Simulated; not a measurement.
# NiI2YP, r2SCAN: a self-consistent calculation at fixed positions

Program: an electronic-structure code (development build), plane waves with its own PAW datasets. The cell is a stack of two films. It was generated, and needn't be a real material.

## Input

Lengths are in Å, energies in eV and positions fractional. Keys for the starting density, mixing and convergence are left out.

```yaml
crystal:
  lattice:
    - [3.933125, 0.010062, -0.002526]
    - [-0.016036, -6.281425, -0.005141]
    - [-0.003689, 0.004712, 5.738342]
  atoms:
    - { symbol: Ni, position: [0.003111, 0.132949, 0.129675] }
    - { symbol: I, position: [0.524733, 0.955642, 0.433487] }
    - { symbol: I, position: [0.046215, 0.425885, 0.456936] }
    - { symbol: "Y", position: [0.184413, 0.721704, 0.864183] }
    - { symbol: P, position: [0.112502, 0.225809, 0.837408] }
kpoints:
  mp_grid: { grid: [5, 3, 3], shift: [0.0, 0.5, 0.5] }
magnetization:
  spin_polarized: false
scf:
  occupations: { method: methfessel_paxton, width: 0.1143 }
  lower_state_search: "off"
hamiltonian:
  pseudopotentials: { kind: paw }
  xc: r2scan
basis:
  ecutwfc: 500
```

## Result

- Free energy: -25519.3564 eV per cell, -5103.8713 eV per atom (its zero depends on the PAW datasets)
- Energy extrapolated to zero smearing: -25519.3575 eV per cell
- Valence electrons: 68
- k-points at the start of the run: 23
- Spin: not polarised

Electrons near each atom are the smooth valence density's integral over a sphere (radii in Å: Ni 1.38, I 1.40, Y 1.40, P 1.39). The spheres may overlap, only waves up to 11 Å⁻¹ are summed, and the values aren't ionic charges.

| Atom | Electrons |
|---|---|
| Ni 1 | 17.95 |
| I 2 | 15.11 |
| I 3 | 15.19 |
| Y 4 | 8.68 |
| P 5 | 5.23 |

Long-wave Fourier components of the smooth valence density, as its integral over the cell times exp(-iG·r), in electrons:

| h k l | d, Å | Re | Im |
|---|---|---|---|
| 0 1 0 | 6.281 | 11.3 | -10.3 |
| 0 0 1 | 5.738 | -8.20 | -12.1 |
| 0 1 -1 | 4.240 | 17.5 | 7.30 |
| 0 1 1 | 4.233 | -4.74 | -12.8 |
| 1 0 0 | 3.933 | 19.4 | -9.76 |
| 1 -1 0 | 3.341 | -12.1 | 22.6 |
| 1 1 0 | 3.326 | -8.72 | -12.6 |
| 1 0 -1 | 3.246 | 7.23 | 2.83 |
| 1 0 1 | 3.242 | 16.7 | -8.42 |
| 0 2 0 | 3.141 | 6.96 | -2.20 |
| 1 -1 -1 | 2.888 | 8.32 | 0.15 |
| 1 -1 1 | 2.887 | 29.3 | -7.51 |
| 1 1 -1 | 2.880 | 35.6 | -5.63 |
| 1 1 1 | 2.875 | 17.0 | -0.62 |

This state isn't known to be the ground state.
